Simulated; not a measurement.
# Cd2Nd, a composed functional: a self-consistent calculation at fixed positions

Program: an electronic-structure code (development build), plane waves with its own PAW datasets. The cell is a known structure type with other elements put in, at an estimated volume. It was generated, and needn't be a real material.

## Input

Lengths are in Å, energies in eV and positions fractional. Keys for the starting density, mixing and convergence are left out.

```yaml
crystal:
  lattice:
    - [4.882418, 0.0, 0.0]
    - [-2.441209, 4.228299, 0.0]
    - [0.0, 0.0, 3.832436]
  atoms:
    - { symbol: Cd, position: [0.3333, 0.6667, 0.5] }
    - { symbol: Cd, position: [0.6666, 0.3333, 0.5] }
    - { symbol: Nd, position: [0.0, 0.0, 0.0] }
kpoints:
  mp_grid: { grid: [4, 4, 5], shift: [0.0, 0.0, 0.5] }
magnetization:
  spin_polarized: false
scf:
  occupations: { method: methfessel_paxton, width: 0.0115 }
  lower_state_search: "off"
hamiltonian:
  pseudopotentials: { kind: paw }
  xc:
    exchange: { pbe: { weight: 1.0, kappa: 0.988, mu: 0.1904 } }
    correlation: pbesol
basis:
  ecutwfc: 420
```

## Result

- Free energy: -23797.4534 eV per cell, -7932.4845 eV per atom (its zero depends on the PAW datasets)
- Energy extrapolated to zero smearing: -23797.4533 eV per cell
- Valence electrons: 54
- k-points at the start of the run: 21
- Spin: not polarised

Electrons near each atom are the smooth valence density's integral over a sphere (radii in Å: Cd 1.40, Nd 1.40). The spheres may overlap, only waves up to 11 Å⁻¹ are summed, and the values aren't ionic charges.

| Atom | Electrons |
|---|---|
| Cd 1 | 18.85 |
| Cd 2 | 18.85 |
| Nd 3 | 11.48 |

Long-wave Fourier components of the smooth valence density, as its integral over the cell times exp(-iG·r), in electrons:

| h k l | d, Å | Re | Im |
|---|---|---|---|
| 0 1 0 | 4.228 | -7.01 | 0.00 |
| 1 0 0 | 4.228 | -7.02 | -0.01 |
| 1 -1 0 | 4.228 | -7.02 | -0.01 |
| 0 0 1 | 3.832 | -22.5 | 0.00 |
| 0 1 1 | 2.840 | 19.0 | 0.00 |
| 0 1 -1 | 2.840 | 19.0 | 0.00 |
| 1 0 1 | 2.840 | 19.0 | 0.00 |
| 1 0 -1 | 2.840 | 19.0 | 0.00 |
| 1 -1 1 | 2.840 | 19.0 | 0.00 |
| 1 -1 -1 | 2.840 | 19.0 | 0.00 |
| 1 1 0 | 2.441 | 27.6 | 0.01 |
| 1 -2 0 | 2.441 | 27.6 | 0.01 |
| 2 -1 0 | 2.441 | 27.6 | 0.01 |
| 0 2 0 | 2.114 | -6.12 | 0.00 |

This state isn't known to be the ground state.
